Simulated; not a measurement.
# Sr2B4Ir4, PBE: a self-consistent calculation at fixed positions

Program: an electronic-structure code (development build), plane waves with its own PAW datasets. The cell is strained, with displaced atoms. It was generated, and needn't be a real material.

## Input

Lengths are in Å, energies in eV and positions fractional. Keys for the starting density, mixing and convergence are left out.

```yaml
crystal:
  lattice:
    - [-0.026558, 4.826478, 3.118446]
    - [0.076735, -4.817252, 3.10405]
    - [5.575534, -0.063504, -3.066612]
  atoms:
    - { symbol: Sr, position: [0.996871, 0.995281, 0.996368] }
    - { symbol: Sr, position: [0.755774, 0.248627, 0.500034] }
    - { symbol: B, position: [0.315479, 0.667284, 0.995481] }
    - { symbol: B, position: [0.681084, 0.323759, 0.001531] }
    - { symbol: B, position: [0.427654, 0.574503, 0.50681] }
    - { symbol: B, position: [0.075755, 0.929617, 0.503146] }
    - { symbol: Ir, position: [0.362859, 0.365083, 0.741585] }
    - { symbol: Ir, position: [0.629871, 0.623291, 0.263681] }
    - { symbol: Ir, position: [0.385228, 0.885364, 0.764161] }
    - { symbol: Ir, position: [0.10726, 0.613459, 0.232345] }
kpoints:
  mp_grid: { grid: [4, 4, 3], shift: [0.0, 0.5, 0.0] }
magnetization:
  spin_polarized: false
scf:
  occupations: { method: fermi_dirac }
  lower_state_search: "off"
hamiltonian:
  pseudopotentials: { kind: paw }
  xc: pbe
basis:
  ecutwfc: 420
```

## Result

- Free energy: -55458.9235 eV per cell, -5545.8924 eV per atom (its zero depends on the PAW datasets)
- Energy extrapolated to zero smearing: -55458.8882 eV per cell
- Valence electrons: 100
- k-points at the start of the run: 24
- Spin: not polarised

Electrons near each atom are the smooth valence density's integral over a sphere (radii in Å: Sr 1.40, B 1.15, Ir 1.40). The spheres may overlap, only waves up to 11 Å⁻¹ are summed, and the values aren't ionic charges.

| Atom | Electrons |
|---|---|
| Sr 1 | 8.07 |
| Sr 2 | 8.07 |
| B 3 | 2.88 |
| B 4 | 2.93 |
| B 5 | 2.85 |
| B 6 | 2.86 |
| Ir 7 | 16.17 |
| Ir 8 | 16.11 |
| Ir 9 | 16.15 |
| Ir 10 | 16.15 |

Long-wave Fourier components of the smooth valence density, as its integral over the cell times exp(-iG·r), in electrons:

| h k l | d, Å | Re | Im |
|---|---|---|---|
| 0 0 1 | 5.599 | 0.88 | 0.43 |
| 1 -1 0 | 4.821 | -0.02 | -0.62 |
| 0 1 0 | 4.777 | -13.8 | 12.3 |
| 1 0 0 | 4.747 | -12.3 | -12.7 |
| 1 0 -1 | 4.739 | -14.3 | 13.2 |
| 0 1 -1 | 4.687 | -13.4 | -14.4 |
| 1 -1 -1 | 3.692 | 4.16 | -0.49 |
| 1 -1 1 | 3.616 | 1.71 | -0.12 |
| 1 1 -1 | 3.111 | -0.02 | 1.55 |
| 0 1 1 | 3.073 | 18.8 | 20.7 |
| 1 0 1 | 3.042 | 20.0 | -19.9 |
| 1 0 -2 | 3.037 | 19.1 | 19.9 |
| 0 1 -2 | 3.001 | 18.7 | -18.3 |
| 0 0 2 | 2.800 | -22.9 | 0.27 |

This state isn't known to be the ground state.
